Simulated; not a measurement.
# TmPd3, PBE: a self-consistent calculation at fixed positions

Program: an electronic-structure code (development build), plane waves with its own PAW datasets. The cell is a crystal's, with a point defect. It was generated, and needn't be a real material.

## Input

Lengths are in Å, energies in eV and positions fractional. Keys for the starting density, mixing and convergence are left out.

```yaml
crystal:
  lattice:
    - [4.126774, 0.018225, 0.07247]
    - [0.018225, 4.068596, -0.119783]
    - [0.07247, -0.119783, 4.088071]
  atoms:
    - { symbol: Tm, position: [0.00822, 0.991066, 0.989602] }
    - { symbol: Pd, position: [0.982385, 0.518761, 0.542064] }
    - { symbol: Pd, position: [0.49793, 0.024773, 0.523053] }
    - { symbol: Pd, position: [0.490807, 0.466087, 0.978799] }
kpoints:
  mp_grid: { grid: [5, 5, 5], shift: [0.0, 0.5, 0.0] }
magnetization:
  spin_polarized: false
scf:
  occupations: { method: fermi_dirac }
  lower_state_search: "off"
hamiltonian:
  pseudopotentials: { kind: paw }
  xc: pbe
basis:
  ecutwfc: 420
```

## Result

- Free energy: -33832.0523 eV per cell, -8458.0131 eV per atom (its zero depends on the PAW datasets)
- Energy extrapolated to zero smearing: -33831.8006 eV per cell
- Valence electrons: 77
- k-points at the start of the run: 63
- Spin: not polarised

Electrons near each atom are the smooth valence density's integral over a sphere (radii in Å: Tm 1.40, Pd 1.40). The spheres may overlap, only waves up to 11 Å⁻¹ are summed, and the values aren't ionic charges.

| Atom | Electrons |
|---|---|
| Tm 1 | 21.08 |
| Pd 2 | 17.39 |
| Pd 3 | 17.37 |
| Pd 4 | 17.37 |

Long-wave Fourier components of the smooth valence density, as its integral over the cell times exp(-iG·r), in electrons:

| h k l | d, Å | Re | Im |
|---|---|---|---|
| 1 0 0 | 4.125 | 4.06 | -0.40 |
| 0 0 1 | 4.081 | 4.61 | 8.82 |
| 0 1 0 | 4.063 | 4.35 | -2.48 |
| 0 1 -1 | 2.968 | 4.02 | 0.72 |
| 1 0 1 | 2.954 | 4.34 | -1.70 |
| 1 1 0 | 2.910 | 3.78 | 4.82 |
| 1 -1 0 | 2.880 | 4.32 | -7.86 |
| 1 0 -1 | 2.850 | 4.66 | -3.30 |
| 0 1 1 | 2.798 | 4.31 | -2.76 |
| 1 -1 1 | 2.430 | 42.3 | -0.92 |
| 1 1 -1 | 2.389 | 41.1 | 2.88 |
| 1 1 1 | 2.350 | 39.4 | -0.54 |
| 1 -1 -1 | 2.282 | 37.5 | 2.18 |
| 2 0 0 | 2.062 | 34.8 | 1.58 |

This state isn't known to be the ground state.
